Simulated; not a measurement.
# Tl2Lu4, HSE06: a self-consistent calculation at fixed positions

Program: an electronic-structure code (development build), plane waves with its own PAW datasets. The cell is a known structure type with other elements put in, then strained and with its atoms displaced. It was generated, and needn't be a real material.

## Input

Lengths are in Å, energies in eV and positions fractional. Keys for the starting density, mixing and convergence are left out.

```yaml
crystal:
  lattice:
    - [2.619665, 4.531587, -0.021367]
    - [-2.591963, 4.515593, 0.018432]
    - [-0.049648, -0.002114, 6.532352]
  atoms:
    - { symbol: Tl, position: [0.29539, 0.29869, 0.237225] }
    - { symbol: Tl, position: [0.673215, 0.684993, 0.717937] }
    - { symbol: Lu, position: [0.334752, 0.305093, 0.725174] }
    - { symbol: Lu, position: [0.672749, 0.696097, 0.246199] }
    - { symbol: Lu, position: [0.934687, 0.004832, 0.018814] }
    - { symbol: Lu, position: [0.043304, 0.952869, 0.489261] }
kpoints:
  mp_grid: { grid: [2, 2, 2], shift: [0, 0, 0] }
magnetization:
  spin_polarized: false
scf:
  occupations: { method: fermi_dirac }
hamiltonian:
  pseudopotentials: { kind: paw }
  xc: hse06
basis:
  ecutwfc: 420
```

## Result

The hybrid ran on the mesh above. Its free energy and density were then corrected to a 4×4×3 mesh, by adding the change that a PBE run showed between the two meshes.

- Free energy: -81824.5088 eV per cell, -13637.4181 eV per atom (its zero depends on the PAW datasets)
- Valence electrons: 126
- k-points at the start of the run: 8
- Spin: not polarised

Electrons near each atom are the smooth valence density's integral over a sphere (radii in Å: Tl 1.40, Lu 1.40). The spheres may overlap, only waves up to 11 Å⁻¹ are summed, and the values aren't ionic charges.

| Atom | Electrons |
|---|---|
| Tl 1 | 11.57 |
| Tl 2 | 11.54 |
| Lu 3 | 22.85 |
| Lu 4 | 22.97 |
| Lu 5 | 22.86 |
| Lu 6 | 22.88 |

Long-wave Fourier components of the smooth valence density, as its integral over the cell times exp(-iG·r), in electrons:

| h k l | d, Å | Re | Im |
|---|---|---|---|
| 0 0 1 | 6.532 | -4.45 | -4.72 |
| 1 0 0 | 4.528 | 11.5 | 2.48 |
| 1 1 0 | 4.524 | -1.57 | 6.78 |
| 0 1 0 | 4.504 | 19.8 | 5.17 |
| 1 0 -1 | 3.745 | -17.3 | 19.1 |
| 0 1 1 | 3.730 | 22.5 | -9.49 |
| 1 1 -1 | 3.720 | 17.0 | 6.36 |
| 1 1 1 | 3.718 | -15.8 | 5.05 |
| 1 0 1 | 3.698 | 19.1 | 8.02 |
| 0 1 -1 | 3.686 | -18.3 | -0.81 |
| 0 0 2 | 3.266 | -14.4 | -12.3 |
| 1 0 -2 | 2.666 | 49.0 | -1.15 |
| 0 1 2 | 2.660 | 41.4 | 5.35 |
| 1 1 -2 | 2.649 | 55.3 | 2.49 |

This state isn't known to be the ground state.
